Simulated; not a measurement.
# Ca3OGe, a composed functional: a self-consistent calculation at fixed positions

Program: an electronic-structure code (development build), plane waves with its own PAW datasets. The cell is strained, with displaced atoms. It was generated, and needn't be a real material.

## Input

Lengths are in Å, energies in eV and positions fractional. Keys for the starting density, mixing and convergence are left out.

```yaml
crystal:
  lattice:
    - [4.750597, 0.014342, -0.009851]
    - [0.014342, 4.733273, 0.003512]
    - [-0.009851, 0.003512, 4.740363]
  atoms:
    - { symbol: Ca, position: [0.532139, 0.461788, 0.97122] }
    - { symbol: Ca, position: [0.98706, 0.485362, 0.526663] }
    - { symbol: Ca, position: [0.544707, 0.017087, 0.473277] }
    - { symbol: O, position: [0.544973, 0.493291, 0.533861] }
    - { symbol: Ge, position: [0.015067, 0.998225, 0.01654] }
kpoints:
  mp_grid: { grid: [4, 4, 4], shift: [0.0, 0.0, 0.0] }
magnetization:
  spin_polarized: false
scf:
  occupations: { method: tetrahedron }
  lower_state_search: "off"
hamiltonian:
  pseudopotentials: { kind: paw }
  xc: { exchange: b88, correlation: lda }
basis:
  ecutwfc: 420
```

## Result

- Free energy: -10450.8422 eV per cell, -2090.1684 eV per atom (its zero depends on the PAW datasets)
- Valence electrons: 50
- k-points at the start of the run: 36
- Spin: not polarised

Electrons near each atom are the smooth valence density's integral over a sphere (radii in Å: Ca 1.40, O 0.95, Ge 1.40). The spheres may overlap, only waves up to 11 Å⁻¹ are summed, and the values aren't ionic charges.

| Atom | Electrons |
|---|---|
| Ca 1 | 8.68 |
| Ca 2 | 8.66 |
| Ca 3 | 8.57 |
| O 4 | 5.77 |
| Ge 5 | 12.94 |

Long-wave Fourier components of the smooth valence density, as its integral over the cell times exp(-iG·r), in electrons:

| h k l | d, Å | Re | Im |
|---|---|---|---|
| 1 0 0 | 4.750 | -0.33 | 4.65 |
| 0 0 1 | 4.740 | -0.76 | 1.28 |
| 0 1 0 | 4.733 | -0.72 | -3.42 |
| 1 1 0 | 3.363 | 9.55 | -0.56 |
| 1 0 -1 | 3.362 | 9.15 | -2.11 |
| 0 1 1 | 3.352 | 9.58 | -5.17 |
| 1 0 1 | 3.349 | 8.31 | -4.45 |
| 0 1 -1 | 3.347 | 8.95 | 5.33 |
| 1 -1 0 | 3.343 | 8.32 | -4.16 |
| 1 1 -1 | 2.745 | 19.3 | -1.45 |
| 1 1 1 | 2.740 | 20.5 | 0.24 |
| 1 -1 -1 | 2.737 | 19.1 | -3.49 |
| 1 -1 1 | 2.727 | 20.5 | -1.94 |
| 2 0 0 | 2.375 | 23.8 | -7.08 |

This state isn't known to be the ground state.
